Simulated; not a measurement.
# Ir2As4, PBE: a self-consistent calculation at fixed positions

Program: an electronic-structure code (development build), plane waves with its own PAW datasets. The cell is a known structure type with other elements put in, then strained and with its atoms displaced. It was generated, and needn't be a real material.

## Input

Lengths are in Å, energies in eV and positions fractional. Keys for the starting density, mixing and convergence are left out.

```yaml
crystal:
  lattice:
    - [5.091776, -0.054522, 0.030272]
    - [-0.066457, 5.666681, -0.097502]
    - [0.022433, -0.059276, 3.444615]
  atoms:
    - { symbol: Ir, position: [0.014081, 0.000815, 0.9938], spin: 1.0 }
    - { symbol: Ir, position: [0.484657, 0.499909, 0.495306], spin: 1.0 }
    - { symbol: As, position: [0.212917, 0.345249, 0.015488] }
    - { symbol: As, position: [0.781424, 0.63649, 0.029557] }
    - { symbol: As, position: [0.714904, 0.133144, 0.508891] }
    - { symbol: As, position: [0.300467, 0.864261, 0.456446] }
kpoints:
  mp_grid: { grid: [4, 3, 5], shift: [0.5, 0.0, 0.0] }
magnetization:
  spin_polarized: true
scf:
  occupations: { method: fermi_dirac, width: 0.012 }
hamiltonian:
  pseudopotentials: { kind: paw }
  xc: pbe
basis:
  ecutwfc: 420
```

## Result

- Free energy: -43295.3629 eV per cell, -7215.8938 eV per atom (its zero depends on the PAW datasets)
- Energy extrapolated to zero smearing: -43295.3612 eV per cell
- Valence electrons: 94
- k-points at the start of the run: 30
- Spin: collinear, with every site's spin moment under 0.01 μB

Electrons near each atom are the smooth valence density's integral over a sphere (radii in Å: Ir 1.40, As 1.40). The spheres may overlap, only waves up to 11 Å⁻¹ are summed, and the values aren't ionic charges.

| Atom | Electrons |
|---|---|
| Ir 1 | 16.70 |
| Ir 2 | 16.63 |
| As 3 | 14.77 |
| As 4 | 14.45 |
| As 5 | 14.41 |
| As 6 | 14.59 |

Long-wave Fourier components of the smooth valence density, as its integral over the cell times exp(-iG·r), in electrons:

| h k l | d, Å | Re | Im |
|---|---|---|---|
| 0 1 0 | 5.663 | 1.43 | -0.86 |
| 1 0 0 | 5.090 | -1.30 | -2.17 |
| 1 -1 0 | 3.828 | 18.3 | 0.73 |
| 1 1 0 | 3.745 | 15.6 | -2.00 |
| 0 0 1 | 3.443 | 0.17 | -5.30 |
| 0 1 -1 | 2.988 | -8.25 | -1.73 |
| 0 1 1 | 2.898 | -2.36 | 0.34 |
| 1 0 1 | 2.868 | 26.0 | 0.24 |
| 1 0 -1 | 2.836 | 30.1 | -1.33 |
| 0 2 0 | 2.832 | 11.6 | -0.72 |
| 1 -1 1 | 2.602 | 25.6 | -2.70 |
| 1 1 -1 | 2.552 | -22.5 | -3.98 |
| 2 0 0 | 2.545 | -15.1 | 1.01 |
| 1 -1 -1 | 2.520 | 28.5 | -3.07 |

This state isn't known to be the ground state.
